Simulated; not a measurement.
# Pt8Ho4, PBE: a self-consistent calculation at fixed positions

Program: an electronic-structure code (development build), plane waves with its own PAW datasets. The cell matches entry 1523545 of the Crystallography Open Database, at 1.019 times its volume per atom.

## Input

Lengths are in Å, energies in eV and positions fractional. Keys for the starting density, mixing and convergence are left out.

```yaml
crystal:
  lattice:
    - [3.81934391, 3.81934391, 7.63868783]
    - [7.63868783, 3.81934391, 3.81934391]
    - [3.81934391, 7.63868783, 3.81934391]
  atoms:
    - { symbol: Pt, position: [0.3125, 0.3125, 0.3125] }
    - { symbol: Pt, position: [0.8125, 0.8125, 0.8125] }
    - { symbol: Pt, position: [0.0625, 0.5625, 0.0625] }
    - { symbol: Pt, position: [0.5625, 0.0625, 0.5625] }
    - { symbol: Pt, position: [0.0625, 0.5625, 0.5625] }
    - { symbol: Pt, position: [0.5625, 0.0625, 0.0625] }
    - { symbol: Pt, position: [0.0625, 0.0625, 0.5625] }
    - { symbol: Pt, position: [0.5625, 0.5625, 0.0625] }
    - { symbol: Ho, position: [0.0, 0.0, 0.0], spin: 4.0 }
    - { symbol: Ho, position: [0.5, 0.5, 0.5], spin: 4.0 }
    - { symbol: Ho, position: [0.125, 0.125, 0.125], spin: 4.0 }
    - { symbol: Ho, position: [0.625, 0.625, 0.625], spin: 4.0 }
kpoints:
  mp_grid: { grid: [4, 4, 4], shift: [0.0, 0.0, 0.0] }
magnetization:
  spin_polarized: true
scf:
  occupations: { method: fermi_dirac, width: 0.0562 }
hamiltonian:
  pseudopotentials: { kind: paw }
  xc: pbe
basis:
  ecutwfc: 420
```

## Result

- Free energy: -145474.1894 eV per cell, -12122.8491 eV per atom (its zero depends on the PAW datasets)
- Energy extrapolated to zero smearing: -145474.0957 eV per cell
- Valence electrons: 228
- k-points at the start of the run: 36 (the crystal's symmetry wasn't imposed)
- Spin: collinear

Electrons near each atom are the smooth valence density's integral over a sphere (radii in Å: Pt 1.40, Ho 1.40). The spheres may overlap, only waves up to 11 Å⁻¹ are summed, and the values aren't ionic charges. The spin moments are the program's own, from other spheres that don't overlap.

| Atom | Electrons | Spin moment, μB |
|---|---|---|
| Pt 1 | 17.14 | 0.02 |
| Pt 2 | 17.14 | 0.02 |
| Pt 3 | 17.15 | 0.01 |
| Pt 4 | 17.15 | 0.01 |
| Pt 5 | 17.15 | 0.01 |
| Pt 6 | 17.15 | 0.01 |
| Pt 7 | 17.15 | 0.01 |
| Pt 8 | 17.15 | 0.01 |
| Ho 9 | 18.90 | 3.58 |
| Ho 10 | 18.90 | 3.58 |
| Ho 11 | 18.90 | 3.58 |
| Ho 12 | 18.90 | 3.58 |

Long-wave Fourier components of the smooth valence density, as its integral over the cell times exp(-iG·r), in electrons:

| h k l | d, Å | Re | Im |
|---|---|---|---|
| 1 0 1 | 4.410 | -6.71 | 6.71 |
| 0 1 1 | 4.410 | -6.71 | 6.71 |
| 1 1 0 | 4.410 | -6.71 | 6.71 |
| 2 2 2 | 4.410 | -6.71 | -6.71 |
| 0 1 -1 | 2.701 | 49.8 | 0.00 |
| 1 0 -1 | 2.701 | 49.8 | 0.00 |
| 1 -1 0 | 2.701 | 49.8 | 0.00 |
| 2 3 3 | 2.701 | 49.8 | 0.00 |
| 3 2 3 | 2.701 | 49.8 | 0.00 |
| 3 3 2 | 2.701 | 49.8 | 0.00 |
| 0 2 0 | 2.303 | 44.4 | -44.4 |
| 0 0 2 | 2.303 | 44.4 | -44.4 |
| 2 0 0 | 2.303 | 44.4 | -44.4 |
| 1 2 3 | 2.303 | 44.4 | 44.4 |

This state isn't known to be the ground state. An open f shell has many self-consistent states, and a run often ends in a higher one.
